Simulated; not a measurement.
# Gd2Mg8Rb2, r2SCAN: a self-consistent calculation at fixed positions

Program: an electronic-structure code (development build), plane waves with its own PAW datasets. The cell is a known structure type with other elements put in, at an estimated volume. It was generated, and needn't be a real material.

## Input

Lengths are in Å, energies in eV and positions fractional. Keys for the starting density, mixing and convergence are left out.

```yaml
crystal:
  lattice:
    - [6.032383, 0.0, 0.0]
    - [0.0, 6.032383, 0.0]
    - [0.0, 0.0, 8.264223]
  atoms:
    - { symbol: Gd, position: [0.25, 0.25, 0.5] }
    - { symbol: Gd, position: [0.75, 0.75, 0.5] }
    - { symbol: Mg, position: [0.60683, 0.10683, 0.30605] }
    - { symbol: Mg, position: [0.39317, 0.60683, 0.30605] }
    - { symbol: Mg, position: [0.89317, 0.39317, 0.30605] }
    - { symbol: Mg, position: [0.10683, 0.89317, 0.30605] }
    - { symbol: Mg, position: [0.60683, 0.39317, 0.69395] }
    - { symbol: Mg, position: [0.39317, 0.89317, 0.69395] }
    - { symbol: Mg, position: [0.89317, 0.10683, 0.69395] }
    - { symbol: Mg, position: [0.10683, 0.60683, 0.69395] }
    - { symbol: Rb, position: [0.25, 0.25, 0.0] }
    - { symbol: Rb, position: [0.75, 0.75, 0.0] }
kpoints:
  mp_grid: { grid: [3, 3, 2], shift: [0.0, 0.0, 0.0] }
magnetization:
  spin_polarized: false
scf:
  occupations: { method: fermi_dirac, width: 0.1227 }
  lower_state_search: standard
hamiltonian:
  pseudopotentials: { kind: paw }
  xc: r2scan
basis:
  ecutwfc: 500
```

## Result

- Free energy: -40634.6499 eV per cell, -3386.2208 eV per atom (its zero depends on the PAW datasets)
- Energy extrapolated to zero smearing: -40634.4200 eV per cell
- Valence electrons: 134
- k-points at the start of the run: 10 (the crystal's symmetry wasn't imposed)
- Spin: not polarised

Electrons near each atom are the smooth valence density's integral over a sphere (radii in Å: Gd 1.40, Mg 1.40, Rb 1.40). The spheres may overlap, only waves up to 11 Å⁻¹ are summed, and the values aren't ionic charges.

| Atom | Electrons |
|---|---|
| Gd 1 | 16.16 |
| Gd 2 | 16.16 |
| Mg 3 | 9.08 |
| Mg 4 | 9.08 |
| Mg 5 | 9.08 |
| Mg 6 | 9.08 |
| Mg 7 | 9.08 |
| Mg 8 | 9.08 |
| Mg 9 | 9.08 |
| Mg 10 | 9.08 |
| Rb 11 | 7.52 |
| Rb 12 | 7.52 |

Long-wave Fourier components of the smooth valence density, as its integral over the cell times exp(-iG·r), in electrons:

| h k l | d, Å | Re | Im |
|---|---|---|---|
| 0 0 1 | 8.264 | -43.3 | 0.00 |
| 1 1 0 | 4.266 | -13.2 | 0.00 |
| 1 -1 0 | 4.266 | 13.2 | 0.00 |
| 0 0 2 | 4.132 | -11.6 | 0.00 |
| 1 1 1 | 3.790 | 5.95 | 0.00 |
| 1 1 -1 | 3.790 | 5.95 | 0.00 |
| 1 -1 1 | 3.790 | -5.95 | 0.00 |
| 1 -1 -1 | 3.790 | -5.95 | 0.00 |
| 0 2 0 | 3.016 | -16.7 | 0.00 |
| 2 0 0 | 3.016 | -16.7 | 0.00 |
| 1 1 2 | 2.968 | -45.5 | 0.00 |
| 1 1 -2 | 2.968 | -45.5 | 0.00 |
| 1 -1 2 | 2.968 | 45.5 | 0.00 |
| 1 -1 -2 | 2.968 | 45.5 | 0.00 |

This state isn't known to be the ground state.
